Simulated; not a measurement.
# Cu2Rh4S8, r2SCAN: a self-consistent calculation at fixed positions

Program: an electronic-structure code (development build), plane waves with its own PAW datasets. The cell is strained, with displaced atoms. It was generated, and needn't be a real material.

## Input

Lengths are in Å, energies in eV and positions fractional. Keys for the starting density, mixing and convergence are left out.

```yaml
crystal:
  lattice:
    - [0.059837, 4.926066, 4.936589]
    - [4.936498, 0.048951, 4.947474]
    - [4.929868, 4.930321, 0.055582]
  atoms:
    - { symbol: Cu, position: [0.002065, 0.973063, 0.030687] }
    - { symbol: Cu, position: [0.259698, 0.238501, 0.224194] }
    - { symbol: Rh, position: [0.681416, 0.63143, 0.560343] }
    - { symbol: Rh, position: [0.108968, 0.6119, 0.629757] }
    - { symbol: Rh, position: [0.613097, 0.63068, 0.132623] }
    - { symbol: Rh, position: [0.678729, 0.067807, 0.680212] }
    - { symbol: S, position: [0.388865, 0.418152, 0.364513] }
    - { symbol: S, position: [0.383563, 0.869408, 0.902803] }
    - { symbol: S, position: [0.356156, 0.351716, 0.894934] }
    - { symbol: S, position: [0.901698, 0.403452, 0.843807] }
    - { symbol: S, position: [0.823396, 0.400746, 0.350957] }
    - { symbol: S, position: [0.902668, 0.831724, 0.860973] }
    - { symbol: S, position: [0.389011, 0.839737, 0.377849] }
    - { symbol: S, position: [0.879414, 0.873583, 0.401368] }
kpoints:
  mp_grid: { grid: [3, 3, 3], shift: [0.5, 0.5, 0.0] }
magnetization:
  spin_polarized: false
scf:
  occupations: { method: methfessel_paxton, width: 0.1059 }
  lower_state_search: "off"
hamiltonian:
  pseudopotentials: { kind: paw }
  xc: r2scan
basis:
  ecutwfc: 500
```

## Result

- Free energy: -46171.7226 eV per cell, -3297.9802 eV per atom (its zero depends on the PAW datasets)
- Energy extrapolated to zero smearing: -46171.7221 eV per cell
- Valence electrons: 154
- k-points at the start of the run: 14
- Spin: not polarised

Electrons near each atom are the smooth valence density's integral over a sphere (radii in Å: Cu 1.40, Rh 1.40, S 1.32). The spheres may overlap, only waves up to 11 Å⁻¹ are summed, and the values aren't ionic charges.

| Atom | Electrons |
|---|---|
| Cu 1 | 18.89 |
| Cu 2 | 19.11 |
| Rh 3 | 16.42 |
| Rh 4 | 17.03 |
| Rh 5 | 17.09 |
| Rh 6 | 16.65 |
| S 7 | 5.59 |
| S 8 | 5.51 |
| S 9 | 5.76 |
| S 10 | 5.71 |
| S 11 | 5.72 |
| S 12 | 6.00 |
| S 13 | 5.58 |
| S 14 | 5.80 |

Long-wave Fourier components of the smooth valence density, as its integral over the cell times exp(-iG·r), in electrons:

| h k l | d, Å | Re | Im |
|---|---|---|---|
| 1 1 1 | 5.729 | -12.9 | -6.91 |
| 0 1 0 | 5.654 | -2.72 | 13.9 |
| 0 0 1 | 5.644 | -0.01 | -2.19 |
| 1 0 0 | 5.637 | 3.57 | 9.13 |
| 1 1 0 | 4.914 | -8.20 | 3.20 |
| 1 0 1 | 4.903 | -8.87 | -1.45 |
| 0 1 1 | 4.903 | 7.62 | -3.76 |
| 1 2 1 | 3.494 | 30.7 | 8.63 |
| 2 1 1 | 3.487 | 29.8 | -5.34 |
| 1 1 2 | 3.486 | 27.7 | -6.85 |
| 0 1 -1 | 3.455 | 31.3 | -9.43 |
| 1 -1 0 | 3.449 | 32.6 | -1.09 |
| 1 0 -1 | 3.447 | 26.8 | -16.6 |
| 2 2 1 | 2.983 | 28.0 | -29.4 |

This state isn't known to be the ground state.
